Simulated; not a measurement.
# NbSe2LiS, CAM-B3LYP: a self-consistent calculation at fixed positions

Program: an electronic-structure code (development build), plane waves with its own PAW datasets. The cell is a crystal's, with a point defect. It was generated, and needn't be a real material.

## Input

Lengths are in Å, energies in eV and positions fractional. Keys for the starting density, mixing and convergence are left out.

```yaml
crystal:
  lattice:
    - [2.049756, 3.492441, -0.007583]
    - [-2.034994, 3.483918, 0.022148]
    - [-0.051789, 0.014647, 7.113089]
  atoms:
    - { symbol: Nb, position: [0.049905, 0.01118, 0.983006], spin: 1.0 }
    - { symbol: Se, position: [0.363039, 0.315297, 0.258563] }
    - { symbol: Se, position: [0.727473, 0.641624, 0.748481] }
    - { symbol: Li, position: [0.038998, 0.97265, 0.520441] }
    - { symbol: S, position: [0.387935, 0.296456, 0.734565] }
kpoints:
  mp_grid: { grid: [5, 5, 3], shift: [0, 0, 0] }
magnetization:
  spin_polarized: true
scf:
  occupations: { method: fermi_dirac }
hamiltonian:
  pseudopotentials: { kind: paw }
  xc: cam_b3lyp
basis:
  ecutwfc: 420
```

## Result

- Free energy: -16641.6319 eV per cell, -3328.3264 eV per atom (its zero depends on the PAW datasets)
- Energy extrapolated to zero smearing: -16641.6318 eV per cell
- Valence electrons: 54
- k-points at the start of the run: 38
- Spin: collinear
- Total spin moment of the cell: about 1.9 μB

Electrons near each atom are the smooth valence density's integral over a sphere (radii in Å: Nb 1.40, Se 1.40, Li 1.40, S 1.32). The spheres may overlap, only waves up to 11 Å⁻¹ are summed, and the values aren't ionic charges. The spin moments are the program's own, from other spheres that don't overlap.

| Atom | Electrons | Spin moment, μB |
|---|---|---|
| Nb 1 | 10.91 | 1.48 |
| Se 2 | 14.99 | -0.01 |
| Se 3 | 15.42 | -0.01 |
| Li 4 | 2.48 | 0.00 |
| S 5 | 5.59 | 0.00 |

Long-wave Fourier components of the smooth valence density, as its integral over the cell times exp(-iG·r), in electrons:

| h k l | d, Å | Re | Im |
|---|---|---|---|
| 0 0 1 | 7.112 | 7.19 | 6.49 |
| 0 0 2 | 3.556 | -17.7 | 1.66 |
| 1 0 0 | 3.531 | -2.71 | -2.36 |
| 0 1 0 | 3.518 | -3.54 | -5.18 |
| 1 1 0 | 3.488 | -5.51 | 1.99 |
| 1 0 -1 | 3.176 | 23.1 | -5.85 |
| 0 1 1 | 3.172 | -10.7 | -2.49 |
| 1 0 1 | 3.150 | -12.0 | 3.38 |
| 1 1 1 | 3.137 | 21.1 | -6.08 |
| 0 1 -1 | 3.135 | 21.8 | 2.22 |
| 1 1 -1 | 3.127 | -10.9 | -0.35 |
| 0 1 2 | 2.520 | 18.0 | 3.40 |
| 1 0 -2 | 2.519 | 14.5 | -3.52 |
| 1 1 2 | 2.495 | 17.2 | -4.67 |

This state isn't known to be the ground state.
